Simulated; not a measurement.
# La2SnVO6, PBE +U: a self-consistent calculation at fixed positions

Program: an electronic-structure code (development build), plane waves with its own PAW datasets. The cell is a known structure type with other elements put in, at an estimated volume. It was generated, and needn't be a real material.

## Input

Lengths are in Å, energies in eV and positions fractional. Keys for the starting density, mixing and convergence are left out.

```yaml
crystal:
  lattice:
    - [2.81162757, 1.62329206, 4.53244069]
    - [-2.81162757, 1.62329206, 4.53244069]
    - [0.0, -3.24658413, 4.53244069]
  atoms:
    - { symbol: La, position: [0.752, 0.752, 0.752] }
    - { symbol: Sn, position: [0.503, 0.503, 0.503] }
    - { symbol: V, position: [0.0, 0.0, 0.0] }
    - { symbol: O, position: [0.69, 0.255, 0.789] }
    - { symbol: O, position: [0.789, 0.69, 0.255] }
    - { symbol: O, position: [0.255, 0.789, 0.69] }
    - { symbol: O, position: [0.208, 0.324, 0.735] }
    - { symbol: O, position: [0.735, 0.208, 0.324] }
    - { symbol: O, position: [0.324, 0.735, 0.208] }
    - { symbol: La, position: [0.248, 0.248, 0.248] }
kpoints:
  mp_grid: { grid: [4, 4, 4], shift: [0.5, 0.5, 0.5] }
magnetization:
  spin_polarized: true
scf:
  occupations: { method: fermi_dirac }
hamiltonian:
  pseudopotentials: { kind: paw }
  xc: pbe
  hubbard:
    projectors: all-electron-ortho-atomic
    sites: [{ species: V, l: d, u_eff: 1.47 }, { species: O, l: p, u_eff: 0.0 }]
    v: [{ species: [V, O], l: [d, p], v: 0.95, r_cut: 2.498 }]
basis:
  ecutwfc: 420
```

## Result

- Free energy: -24849.5759 eV per cell, -2484.9576 eV per atom (its zero depends on the PAW datasets)
- Energy extrapolated to zero smearing: -24849.5723 eV per cell
- Valence electrons: 85
- k-points at the start of the run: 12
- Spin: collinear
- Total spin moment of the cell: about 3.0 μB

Electrons near each atom are the smooth valence density's integral over a sphere (radii in Å: La 1.40, Sn 1.40, V 1.40, O 0.95). The spheres may overlap, only waves up to 11 Å⁻¹ are summed, and the values aren't ionic charges. The spin moments are the program's own, from other spheres that don't overlap.

| Atom | Electrons | Spin moment, μB |
|---|---|---|
| La 1 | 8.17 | 0.06 |
| Sn 2 | 14.12 | 0.00 |
| V 3 | 12.52 | 2.01 |
| O 4 | 5.80 | 0.01 |
| O 5 | 5.80 | 0.01 |
| O 6 | 5.80 | 0.01 |
| O 7 | 5.79 | 0.01 |
| O 8 | 5.79 | 0.01 |
| O 9 | 5.79 | 0.01 |
| La 10 | 8.14 | 0.07 |

Long-wave Fourier components of the smooth valence density, as its integral over the cell times exp(-iG·r), in electrons:

| h k l | d, Å | Re | Im |
|---|---|---|---|
| 1 0 0 | 4.585 | -2.30 | 0.40 |
| 0 0 1 | 4.585 | -2.30 | 0.40 |
| 0 1 0 | 4.585 | -2.30 | 0.40 |
| 1 1 1 | 4.532 | -3.95 | 0.57 |
| 0 1 1 | 3.959 | 17.3 | 0.27 |
| 1 0 1 | 3.959 | 17.3 | 0.27 |
| 1 1 0 | 3.959 | 17.3 | 0.27 |
| 1 0 -1 | 2.812 | 13.4 | -0.76 |
| 1 -1 0 | 2.812 | 13.4 | 0.76 |
| 0 1 -1 | 2.812 | 13.4 | 0.76 |
| 1 1 2 | 2.787 | 15.2 | -0.04 |
| 1 2 1 | 2.787 | 15.2 | -0.04 |
| 2 1 1 | 2.787 | 15.2 | -0.04 |
| 1 -1 1 | 2.397 | 1.50 | -0.53 |

This state isn't known to be the ground state.
